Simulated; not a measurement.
# CoF, a composed functional: a self-consistent calculation at fixed positions

Program: an electronic-structure code (development build), plane waves with its own PAW datasets. The cell is a known structure type with other elements put in, at an estimated volume. It was generated, and needn't be a real material.

## Input

Lengths are in Å, energies in eV and positions fractional. Keys for the starting density, mixing and convergence are left out.

```yaml
crystal:
  lattice:
    - [0.0, 2.087203, 2.087203]
    - [2.087203, 0.0, 2.087203]
    - [2.087203, 2.087203, 0.0]
  atoms:
    - { symbol: Co, position: [0.0, 0.0, 0.0], spin: 3.0 }
    - { symbol: F, position: [0.25, 0.25, 0.25] }
kpoints:
  mp_grid: { grid: [5, 5, 5], shift: [0, 0, 0] }
magnetization:
  spin_polarized: true
scf:
  occupations: { method: fermi_dirac }
hamiltonian:
  pseudopotentials: { kind: paw }
  xc: { preset: r2scan0, exx: 0.094 }
basis:
  ecutwfc: 500
```

## Result

The hybrid ran on the mesh above. Its free energy and density were then corrected to a 7×7×7 mesh, by adding the change that an r2SCAN run showed between the two meshes.

- Free energy: -5937.8037 eV per cell, -2968.9019 eV per atom (its zero depends on the PAW datasets)
- Valence electrons: 24
- k-points at the start of the run: 10
- Spin: collinear
- Total spin moment of the cell: about 2.0 μB

Electrons near each atom are the smooth valence density's integral over a sphere (radii in Å: Co 1.39, F 0.96). The spheres may overlap, only waves up to 11 Å⁻¹ are summed, and the values aren't ionic charges. The spin moments are the program's own, from other spheres that don't overlap.

| Atom | Electrons | Spin moment, μB |
|---|---|---|
| Co 1 | 18.06 | 2.10 |
| F 2 | 7.02 | 0.06 |

Long-wave Fourier components of the smooth valence density, as its integral over the cell times exp(-iG·r), in electrons:

| h k l | d, Å | Re | Im |
|---|---|---|---|
| 0 0 1 | 2.410 | 11.1 | -4.67 |
| 0 1 0 | 2.410 | 11.1 | -4.67 |
| 1 0 0 | 2.410 | 11.1 | -4.67 |
| 1 1 1 | 2.410 | 11.1 | 4.67 |
| 0 1 1 | 2.087 | 5.81 | 0.00 |
| 1 0 1 | 2.087 | 5.81 | 0.00 |
| 1 1 0 | 2.087 | 5.81 | 0.00 |
| 0 1 -1 | 1.476 | 9.68 | 0.00 |
| 1 0 -1 | 1.476 | 9.68 | 0.00 |
| 1 1 2 | 1.476 | 9.68 | 0.00 |
| 1 2 1 | 1.476 | 9.68 | 0.00 |
| 1 -1 0 | 1.476 | 9.68 | 0.00 |
| 2 1 1 | 1.476 | 9.68 | 0.00 |
| 0 1 2 | 1.259 | 5.59 | 1.90 |

This state isn't known to be the ground state. A hybrid can settle in a wrong state on a partly filled d or f shell, so these values are doubtful.
